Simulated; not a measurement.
# SrNbO3, B3LYP: a self-consistent calculation at fixed positions

Program: an electronic-structure code (development build), plane waves with its own PAW datasets. The cell is a known structure type with other elements put in, at an estimated volume. It was generated, and needn't be a real material.

## Input

Lengths are in Å, energies in eV and positions fractional. Keys for the starting density, mixing and convergence are left out.

```yaml
crystal:
  lattice:
    - [4.077294, 0.0, 0.0]
    - [0.0, 4.077294, 0.0]
    - [0.0, 0.0, 4.077294]
  atoms:
    - { symbol: Sr, position: [0.0, 0.0, 0.0] }
    - { symbol: Nb, position: [0.5, 0.5, 0.5], spin: 1.0 }
    - { symbol: O, position: [0.5, 0.5, 0.0] }
    - { symbol: O, position: [0.0, 0.5, 0.5] }
    - { symbol: O, position: [0.5, 0.0, 0.5] }
kpoints:
  mp_grid: { grid: [5, 5, 5], shift: [0, 0, 0] }
magnetization:
  spin_polarized: true
scf:
  occupations: { method: fermi_dirac }
hamiltonian:
  pseudopotentials: { kind: paw }
  xc: b3lyp
basis:
  ecutwfc: 420
```

## Result

- Free energy: -9835.0758 eV per cell, -1967.0152 eV per atom (its zero depends on the PAW datasets)
- Energy extrapolated to zero smearing: -9835.0664 eV per cell
- Valence electrons: 41
- k-points at the start of the run: 10
- Spin: collinear
- Total spin moment of the cell: about -0.8 μB

Electrons near each atom are the smooth valence density's integral over a sphere (radii in Å: Sr 1.40, Nb 1.40, O 0.95). The spheres may overlap, only waves up to 11 Å⁻¹ are summed, and the values aren't ionic charges. The spin moments are the program's own, from other spheres that don't overlap.

| Atom | Electrons | Spin moment, μB |
|---|---|---|
| Sr 1 | 7.97 | -0.01 |
| Nb 2 | 11.82 | -0.36 |
| O 3 | 5.78 | -0.01 |
| O 4 | 5.78 | -0.01 |
| O 5 | 5.78 | -0.01 |

Long-wave Fourier components of the smooth valence density, as its integral over the cell times exp(-iG·r), in electrons:

| h k l | d, Å | Re | Im |
|---|---|---|---|
| 0 0 1 | 4.077 | -7.75 | 0.00 |
| 0 1 0 | 4.077 | -7.75 | 0.00 |
| 1 0 0 | 4.077 | -7.75 | 0.00 |
| 0 1 1 | 2.883 | 6.33 | 0.00 |
| 0 1 -1 | 2.883 | 6.33 | 0.00 |
| 1 0 1 | 2.883 | 6.33 | 0.00 |
| 1 0 -1 | 2.883 | 6.33 | 0.00 |
| 1 1 0 | 2.883 | 6.33 | 0.00 |
| 1 -1 0 | 2.883 | 6.33 | 0.00 |
| 1 1 1 | 2.354 | 9.55 | 0.00 |
| 1 1 -1 | 2.354 | 9.55 | 0.00 |
| 1 -1 1 | 2.354 | 9.55 | 0.00 |
| 1 -1 -1 | 2.354 | 9.55 | 0.00 |
| 0 0 2 | 2.039 | 15.7 | 0.00 |

This state isn't known to be the ground state.
